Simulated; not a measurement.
# Li2Hg2, PBE: a self-consistent calculation at fixed positions

Program: an electronic-structure code (development build), plane waves with its own PAW datasets. The cell is a slab in vacuum. It was generated, and needn't be a real material.

## Input

Lengths are in Å, energies in eV and positions fractional. Keys for the starting density, mixing and convergence are left out.

```yaml
crystal:
  lattice:
    - [3.33393, 0.0, 0.0]
    - [-0.114484, 3.169652, 0.0]
    - [0.0, 0.0, 15.542294]
  atoms:
    - { symbol: Li, position: [0.510421, 0.498691, 0.052198] }
    - { symbol: Li, position: [0.500621, 0.490029, 0.270976] }
    - { symbol: Hg, position: [0.985592, 0.000432, 0.161176] }
    - { symbol: Hg, position: [0.001308, 0.008001, 0.372959] }
kpoints:
  mp_grid: { grid: [5, 6, 1], shift: [0.0, 0.0, 0.0] }
magnetization:
  spin_polarized: false
scf:
  occupations: { method: fermi_dirac }
  lower_state_search: "off"
hamiltonian:
  pseudopotentials: { kind: paw }
  xc: pbe
basis:
  ecutwfc: 420
```

## Result

- Free energy: -28036.9667 eV per cell, -7009.2417 eV per atom (its zero depends on the PAW datasets)
- Energy extrapolated to zero smearing: -28036.9382 eV per cell
- Valence electrons: 46
- k-points at the start of the run: 16
- Spin: not polarised

Electrons near each atom are the smooth valence density's integral over a sphere (radii in Å: Li 1.40, Hg 1.40). The spheres may overlap, only waves up to 11 Å⁻¹ are summed, and the values aren't ionic charges.

| Atom | Electrons |
|---|---|
| Li 1 | 2.53 |
| Li 2 | 2.78 |
| Hg 3 | 18.60 |
| Hg 4 | 18.54 |

Long-wave Fourier components of the smooth valence density, as its integral over the cell times exp(-iG·r), in electrons:

| h k l | d, Å | Re | Im |
|---|---|---|---|
| 0 0 1 | 15.542 | -0.95 | -34.5 |
| 0 0 2 | 7.771 | -9.10 | 0.86 |
| 0 0 3 | 5.181 | -2.22 | -13.0 |
| 0 0 4 | 3.886 | -21.8 | 7.81 |
| 1 0 0 | 3.332 | 23.2 | 1.25 |
| 1 0 1 | 3.258 | -2.73 | -17.4 |
| 1 0 -1 | 3.258 | -4.73 | 19.1 |
| 0 1 0 | 3.170 | 22.3 | -0.83 |
| 0 0 5 | 3.108 | 11.5 | 18.4 |
| 0 1 1 | 3.106 | -4.19 | -17.2 |
| 0 1 -1 | 3.106 | -2.95 | 18.0 |
| 1 0 2 | 3.062 | -4.29 | 1.59 |
| 1 0 -2 | 3.062 | -6.72 | -2.43 |
| 0 1 2 | 2.935 | -4.73 | 1.99 |

This state isn't known to be the ground state.
